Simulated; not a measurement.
# Ta4, a composed functional: a self-consistent calculation at fixed positions

Program: an electronic-structure code (development build), plane waves with its own PAW datasets. The cell is strained, with displaced atoms. It was generated, and needn't be a real material.

## Input

Lengths are in Å, energies in eV and positions fractional. Keys for the starting density, mixing and convergence are left out.

```yaml
crystal:
  lattice:
    - [-2.062647, -0.001583, 2.096457]
    - [2.017237, -4.13836, 2.054213]
    - [2.070743, 4.188701, 2.101388]
  atoms:
    - { symbol: Ta, position: [0.028684, 0.978695, 0.969751] }
    - { symbol: Ta, position: [0.038496, 0.521689, 0.513747] }
    - { symbol: Ta, position: [0.521259, 0.991657, 0.496847] }
    - { symbol: Ta, position: [0.529118, 0.469754, 0.003396] }
kpoints:
  mp_grid: { grid: [4, 2, 2], shift: [0, 0, 0] }
magnetization:
  spin_polarized: false
scf:
  occupations: { method: cold, width: 0.0714 }
hamiltonian:
  pseudopotentials: { kind: paw }
  xc: { exchange: pbe, correlation: pbe, exx: { coeff: 0.423 } }
basis:
  ecutwfc: 420
```

## Result

The hybrid ran on the mesh above. Its free energy and density were then corrected to a 6×4×4 mesh, by adding the change that a PBE run showed between the two meshes.

- Free energy: -39715.1142 eV per cell, -9928.7786 eV per atom (its zero depends on the PAW datasets)
- Valence electrons: 52
- k-points at the start of the run: 12
- Spin: not polarised

Electrons near each atom are the smooth valence density's integral over a sphere (radii in Å: Ta 1.40). The spheres may overlap, only waves up to 11 Å⁻¹ are summed, and the values aren't ionic charges.

| Atom | Electrons |
|---|---|
| Ta 1 | 11.37 |
| Ta 2 | 11.35 |
| Ta 3 | 11.32 |
| Ta 4 | 11.29 |

Long-wave Fourier components of the smooth valence density, as its integral over the cell times exp(-iG·r), in electrons:

| h k l | d, Å | Re | Im |
|---|---|---|---|
| 0 0 1 | 4.814 | -0.14 | 2.29 |
| 0 1 0 | 4.736 | 0.17 | 1.29 |
| 0 1 -1 | 4.163 | 0.20 | -3.13 |
| 1 0 0 | 2.941 | -0.12 | -0.67 |
| 0 1 1 | 2.914 | -0.33 | -0.90 |
| 1 0 1 | 2.524 | 0.38 | 2.15 |
| 0 1 -2 | 2.523 | -0.02 | -2.52 |
| 1 1 0 | 2.514 | 0.37 | 2.10 |
| 1 0 -1 | 2.495 | -0.26 | -1.02 |
| 0 2 -1 | 2.489 | -0.30 | 2.82 |
| 1 -1 0 | 2.483 | -0.49 | -1.93 |
| 0 0 2 | 2.407 | 18.5 | 0.92 |
| 1 1 -1 | 2.403 | 18.5 | -2.80 |
| 1 -1 1 | 2.400 | 18.3 | -4.06 |

This state isn't known to be the ground state.
